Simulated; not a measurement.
# Cd12Er4, r2SCAN: a self-consistent calculation at fixed positions

Program: an electronic-structure code (development build), plane waves with its own PAW datasets. The cell is a known structure type with other elements put in, at an estimated volume. It was generated, and needn't be a real material.

## Input

Lengths are in Å, energies in eV and positions fractional. Keys for the starting density, mixing and convergence are left out.

```yaml
crystal:
  lattice:
    - [7.508091, 0.0, 0.0]
    - [0.0, 4.928445, 0.0]
    - [0.0, 0.0, 11.273342]
  atoms:
    - { symbol: Cd, position: [0.216, 0.25, 0.042] }
    - { symbol: Cd, position: [0.284, 0.75, 0.542] }
    - { symbol: Cd, position: [0.716, 0.25, 0.458] }
    - { symbol: Cd, position: [0.784, 0.75, 0.958] }
    - { symbol: Cd, position: [0.961, 0.25, 0.853] }
    - { symbol: Cd, position: [0.539, 0.75, 0.353] }
    - { symbol: Cd, position: [0.461, 0.25, 0.647] }
    - { symbol: Cd, position: [0.039, 0.75, 0.147] }
    - { symbol: Er, position: [0.279, 0.25, 0.336] }
    - { symbol: Er, position: [0.221, 0.75, 0.836] }
    - { symbol: Er, position: [0.779, 0.25, 0.164] }
    - { symbol: Er, position: [0.721, 0.75, 0.664] }
    - { symbol: Cd, position: [0.535, 0.25, 0.897] }
    - { symbol: Cd, position: [0.965, 0.75, 0.397] }
    - { symbol: Cd, position: [0.035, 0.25, 0.603] }
    - { symbol: Cd, position: [0.465, 0.75, 0.103] }
kpoints:
  mp_grid: { grid: [3, 4, 2], shift: [0.0, 0.0, 0.0] }
magnetization:
  spin_polarized: false
scf:
  occupations: { method: gaussian, width: 0.0332 }
  lower_state_search: standard
hamiltonian:
  pseudopotentials: { kind: paw }
  xc: r2scan
basis:
  ecutwfc: 500
```

## Result

- Free energy: -147607.8118 eV per cell, -9225.4882 eV per atom (its zero depends on the PAW datasets)
- Energy extrapolated to zero smearing: -147607.7517 eV per cell
- Valence electrons: 328
- k-points at the start of the run: 14 (the crystal's symmetry wasn't imposed)
- Spin: not polarised

Electrons near each atom are the smooth valence density's integral over a sphere (radii in Å: Cd 1.40, Er 1.40). The spheres may overlap, only waves up to 11 Å⁻¹ are summed, and the values aren't ionic charges.

| Atom | Electrons |
|---|---|
| Cd 1 | 18.78 |
| Cd 2 | 18.78 |
| Cd 3 | 18.78 |
| Cd 4 | 18.78 |
| Cd 5 | 18.79 |
| Cd 6 | 18.79 |
| Cd 7 | 18.79 |
| Cd 8 | 18.79 |
| Er 9 | 19.86 |
| Er 10 | 19.86 |
| Er 11 | 19.86 |
| Er 12 | 19.86 |
| Cd 13 | 18.71 |
| Cd 14 | 18.71 |
| Cd 15 | 18.71 |
| Cd 16 | 18.71 |

Long-wave Fourier components of the smooth valence density, as the integral over the cell of the density times exp(-iG·r), in electrons:

| h k l | d, Å | Re | Im |
|---|---|---|---|
| 1 0 1 | 6.249 | 8.13 | 0.00 |
| 1 0 -1 | 6.249 | 8.13 | 0.00 |
| 0 0 2 | 5.637 | 25.1 | 0.00 |
| 0 1 1 | 4.516 | 14.7 | 0.00 |
| 0 1 -1 | 4.516 | -14.7 | 0.00 |
| 1 0 2 | 4.508 | -0.28 | 0.00 |
| 1 0 -2 | 4.508 | 0.28 | 0.00 |
| 1 1 1 | 3.870 | -5.18 | 0.00 |
| 1 1 -1 | 3.870 | -5.18 | 0.00 |
| 1 -1 1 | 3.870 | 5.20 | 0.00 |
| 1 -1 -1 | 3.870 | 5.20 | 0.00 |
| 2 0 0 | 3.754 | -7.54 | 0.00 |
| 2 0 1 | 3.562 | 6.01 | 0.00 |
| 2 0 -1 | 3.562 | -6.01 | 0.00 |

This state isn't known to be the ground state. Spin polarisation was switched off, and a magnetic state may lie much lower.
